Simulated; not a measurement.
# Eu2Os3B5, PBE: a self-consistent calculation at fixed positions

Program: an electronic-structure code (development build), plane waves with its own PAW datasets. The cell is strained, with displaced atoms. It was generated, and needn't be a real material.

## Input

Lengths are in Å, energies in eV and positions fractional. Keys for the starting density, mixing and convergence are left out.

```yaml
crystal:
  lattice:
    - [0.014696, 4.034029, 0.006142]
    - [0.631422, -2.006665, 5.233111]
    - [6.54417, -1.99308, -0.003623]
  atoms:
    - { symbol: Eu, position: [0.0371, 0.451773, 0.227888], spin: 7.0 }
    - { symbol: Eu, position: [0.394818, 0.555917, 0.759994], spin: 7.0 }
    - { symbol: Os, position: [0.822796, 0.849606, 0.400013], spin: 2.0 }
    - { symbol: Os, position: [0.575975, 0.138321, 0.583562], spin: 2.0 }
    - { symbol: B, position: [0.458676, 0.042224, 0.874144] }
    - { symbol: B, position: [0.515214, 0.931905, 0.111534] }
    - { symbol: Os, position: [0.986708, 0.993781, 0.987082], spin: 2.0 }
    - { symbol: B, position: [0.750023, 0.479414, 0.48817] }
    - { symbol: B, position: [0.36154, 0.967402, 0.316509] }
    - { symbol: B, position: [0.040224, 0.019905, 0.68907] }
kpoints:
  mp_grid: { grid: [5, 4, 3], shift: [0.0, 0.5, 0.0] }
magnetization:
  spin_polarized: true
  magnetic_field: -7.98
scf:
  occupations: { method: fermi_dirac }
hamiltonian:
  pseudopotentials: { kind: paw }
  xc: pbe
basis:
  ecutwfc: 420
```

## Result

- Free energy: -52469.2646 eV per cell, -5246.9265 eV per atom (its zero depends on the PAW datasets)
- Energy extrapolated to zero smearing: -52469.1399 eV per cell
- Valence electrons: 97
- k-points at the start of the run: 30
- Spin: collinear
- Total spin moment of the cell: about -13.4 μB

Electrons near each atom are the smooth valence density's integral over a sphere (radii in Å: Eu 1.40, Os 1.40, B 1.15). The spheres may overlap, only waves up to 11 Å⁻¹ are summed, and the values aren't ionic charges. The spin moments are the program's own, from other spheres that don't overlap.

| Atom | Electrons | Spin moment, μB |
|---|---|---|
| Eu 1 | 14.89 | -6.41 |
| Eu 2 | 14.87 | -6.51 |
| Os 3 | 15.42 | 0.03 |
| Os 4 | 15.59 | 0.02 |
| B 5 | 3.58 | 0.00 |
| B 6 | 3.57 | 0.00 |
| Os 7 | 15.31 | 0.06 |
| B 8 | 3.55 | 0.00 |
| B 9 | 3.33 | 0.00 |
| B 10 | 3.34 | 0.00 |

Long-wave Fourier components of the smooth valence density, as its integral over the cell times exp(-iG·r), in electrons:

| h k l | d, Å | Re | Im |
|---|---|---|---|
| 0 0 1 | 6.503 | -7.46 | 0.03 |
| 0 1 0 | 5.236 | 10.0 | 2.00 |
| 0 1 1 | 4.343 | 4.59 | 2.04 |
| 0 1 -1 | 3.857 | -2.95 | -0.45 |
| 1 0 0 | 3.669 | 5.10 | 5.82 |
| 1 -1 -1 | 3.649 | 8.18 | -1.70 |
| 1 -1 0 | 3.577 | 4.77 | 10.2 |
| 1 0 -1 | 3.572 | 6.16 | 10.4 |
| 0 0 2 | 3.252 | -3.00 | 1.25 |
| 0 1 2 | 2.925 | 14.5 | 1.28 |
| 1 0 1 | 2.917 | 17.2 | -31.0 |
| 1 -1 -2 | 2.894 | 11.5 | -31.7 |
| 1 -1 1 | 2.790 | 5.67 | 11.3 |
| 1 0 -2 | 2.776 | 6.81 | 8.03 |

This state isn't known to be the ground state.
